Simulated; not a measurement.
# Nd2Ta2Ge2O10, a composed functional: a self-consistent calculation at fixed positions

Program: an electronic-structure code (development build), plane waves with its own PAW datasets. The cell is a known structure type with other elements put in, then strained and with its atoms displaced. It was generated, and needn't be a real material.

## Input

Lengths are in Å, energies in eV and positions fractional. Keys for the starting density, mixing and convergence are left out.

```yaml
crystal:
  lattice:
    - [4.154436, 4.534793, -0.02168]
    - [4.146958, -4.527813, 0.013712]
    - [4.053701, 0.031812, -7.169331]
  atoms:
    - { symbol: Nd, position: [0.32248, 0.682559, 0.259535] }
    - { symbol: Nd, position: [0.690431, 0.330892, 0.747367] }
    - { symbol: Ta, position: [0.010572, 0.997668, 0.001192] }
    - { symbol: Ta, position: [0.983215, 0.997157, 0.507553] }
    - { symbol: Ge, position: [0.354216, 0.643373, 0.737345] }
    - { symbol: Ge, position: [0.631914, 0.362954, 0.248073] }
    - { symbol: O, position: [0.07876, 0.943684, 0.238779] }
    - { symbol: O, position: [0.949543, 0.078216, 0.752304] }
    - { symbol: O, position: [0.709499, 0.69931, 0.153456] }
    - { symbol: O, position: [0.29332, 0.285148, 0.346458] }
    - { symbol: O, position: [0.288701, 0.303667, 0.842782] }
    - { symbol: O, position: [0.704818, 0.687082, 0.643868] }
    - { symbol: O, position: [0.233826, 0.774464, 0.958332] }
    - { symbol: O, position: [0.224607, 0.74585, 0.592932] }
    - { symbol: O, position: [0.77553, 0.236486, 0.038514] }
    - { symbol: O, position: [0.725257, 0.229643, 0.443161] }
kpoints:
  mp_grid: { grid: [3, 3, 3], shift: [0.0, 0.0, 0.0] }
magnetization:
  spin_polarized: false
scf:
  occupations: { method: fermi_dirac }
  lower_state_search: "off"
hamiltonian:
  pseudopotentials: { kind: paw }
  xc: { exchange: { rpbe: 0.77, b88: 0.23 }, correlation: pbesol }
basis:
  ecutwfc: 420
```

## Result

- Free energy: -48966.9647 eV per cell, -3060.4353 eV per atom (its zero depends on the PAW datasets)
- Energy extrapolated to zero smearing: -48966.2900 eV per cell
- Valence electrons: 142
- k-points at the start of the run: 14
- Spin: not polarised

Electrons near each atom are the smooth valence density's integral over a sphere (radii in Å: Nd 1.40, Ta 1.40, Ge 1.40, O 0.95). The spheres may overlap, only waves up to 11 Å⁻¹ are summed, and the values aren't ionic charges.

| Atom | Electrons |
|---|---|
| Nd 1 | 11.65 |
| Nd 2 | 11.74 |
| Ta 3 | 11.16 |
| Ta 4 | 10.90 |
| Ge 5 | 14.06 |
| Ge 6 | 13.60 |
| O 7 | 5.69 |
| O 8 | 5.68 |
| O 9 | 5.73 |
| O 10 | 5.70 |
| O 11 | 5.72 |
| O 12 | 5.76 |
| O 13 | 5.62 |
| O 14 | 5.80 |
| O 15 | 5.62 |
| O 16 | 5.62 |

Long-wave Fourier components of the smooth valence density, as its integral over the cell times exp(-iG·r), in electrons:

| h k l | d, Å | Re | Im |
|---|---|---|---|
| 0 0 1 | 7.165 | -0.67 | 1.60 |
| 0 1 0 | 5.655 | 0.39 | -0.02 |
| 1 0 0 | 5.641 | 1.99 | -0.93 |
| 1 0 1 | 5.625 | 5.57 | 1.80 |
| 0 1 1 | 5.596 | -0.51 | -2.03 |
| 1 -1 0 | 4.531 | 9.30 | -2.01 |
| 1 1 1 | 4.150 | 1.50 | -1.82 |
| 1 -1 1 | 3.843 | -15.0 | -3.63 |
| 1 -1 -1 | 3.816 | 14.9 | 0.58 |
| 0 1 -1 | 3.792 | 5.79 | 0.58 |
| 1 0 -1 | 3.774 | -1.55 | -3.80 |
| 1 0 2 | 3.760 | 44.5 | 2.28 |
| 0 1 2 | 3.738 | 52.3 | 0.38 |
| 1 1 0 | 3.611 | 65.1 | -0.90 |

This state isn't known to be the ground state.
